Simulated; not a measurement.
# Co2Sb2S2, a composed functional: a self-consistent calculation at fixed positions

Program: an electronic-structure code (development build), plane waves with its own PAW datasets. The cell matches entry 9004093 of the Crystallography Open Database, at 0.987 times its volume per atom.

## Input

Lengths are in Å, energies in eV and positions fractional. Keys for the starting density, mixing and convergence are left out.

```yaml
crystal:
  lattice:
    - [4.851196, 0.0, 0.0]
    - [0.0, 5.825816, 0.0]
    - [0.0, 0.0, 3.591856]
  atoms:
    - { symbol: Co, position: [0.2806, 0.0, 0.0], spin: 3.0 }
    - { symbol: Co, position: [0.7194, 0.5, 0.5], spin: 3.0 }
    - { symbol: Sb, position: [0.0412, 0.374, 0.0], spin: 0.0 }
    - { symbol: Sb, position: [0.9588, 0.874, 0.5], spin: 0.0 }
    - { symbol: S, position: [0.454, 0.6337, 0.0], spin: 0.0 }
    - { symbol: S, position: [0.546, 0.1337, 0.5], spin: 0.0 }
kpoints:
  mp_grid: { grid: [2, 2, 3], shift: [0, 0, 0] }
magnetization:
  spin_polarized: true
scf:
  occupations: { method: fermi_dirac, width: 0.0943 }
hamiltonian:
  pseudopotentials: { kind: paw }
  xc: { preset: r2scan0, exx: 0.083 }
basis:
  ecutwfc: 500
```

## Result

The hybrid ran on the mesh above. Its free energy and density were then corrected to a 4×3×5 mesh, by adding the change that an r2SCAN run showed between the two meshes.

- Free energy: -25072.7847 eV per cell, -4178.7974 eV per atom (its zero depends on the PAW datasets)
- Valence electrons: 76
- k-points at the start of the run: 8
- Spin: collinear, with every site's spin moment under 0.01 μB

Electrons near each atom are the smooth valence density's integral over a sphere (radii in Å: Co 1.39, Sb 1.40, S 1.32). The spheres may overlap, only waves up to 11 Å⁻¹ are summed, and the values aren't ionic charges.

| Atom | Electrons |
|---|---|
| Co 1 | 17.16 |
| Co 2 | 17.16 |
| Sb 3 | 13.26 |
| Sb 4 | 13.26 |
| S 5 | 5.49 |
| S 6 | 5.49 |

Long-wave Fourier components of the smooth valence density, as its integral over the cell times exp(-iG·r), in electrons:

| h k l | d, Å | Re | Im |
|---|---|---|---|
| 1 0 0 | 4.851 | 8.89 | 0.00 |
| 1 1 0 | 3.728 | -2.30 | -22.3 |
| 1 -1 0 | 3.728 | 2.30 | -22.3 |
| 0 1 1 | 3.058 | 9.37 | -8.83 |
| 0 1 -1 | 3.058 | 9.37 | -8.83 |
| 0 2 0 | 2.913 | 24.2 | 12.3 |
| 1 0 1 | 2.887 | 0.00 | -30.2 |
| 1 0 -1 | 2.887 | 0.00 | -30.2 |
| 1 1 1 | 2.587 | -12.4 | -13.4 |
| 1 1 -1 | 2.587 | -12.4 | -13.4 |
| 1 -1 1 | 2.587 | -12.4 | 13.4 |
| 1 -1 -1 | 2.587 | -12.4 | 13.4 |
| 1 2 0 | 2.497 | -4.04 | 17.9 |
| 1 -2 0 | 2.497 | -4.04 | -17.9 |

This state isn't known to be the ground state. A hybrid can settle in a wrong state on a partly filled d or f shell, so these values are doubtful.
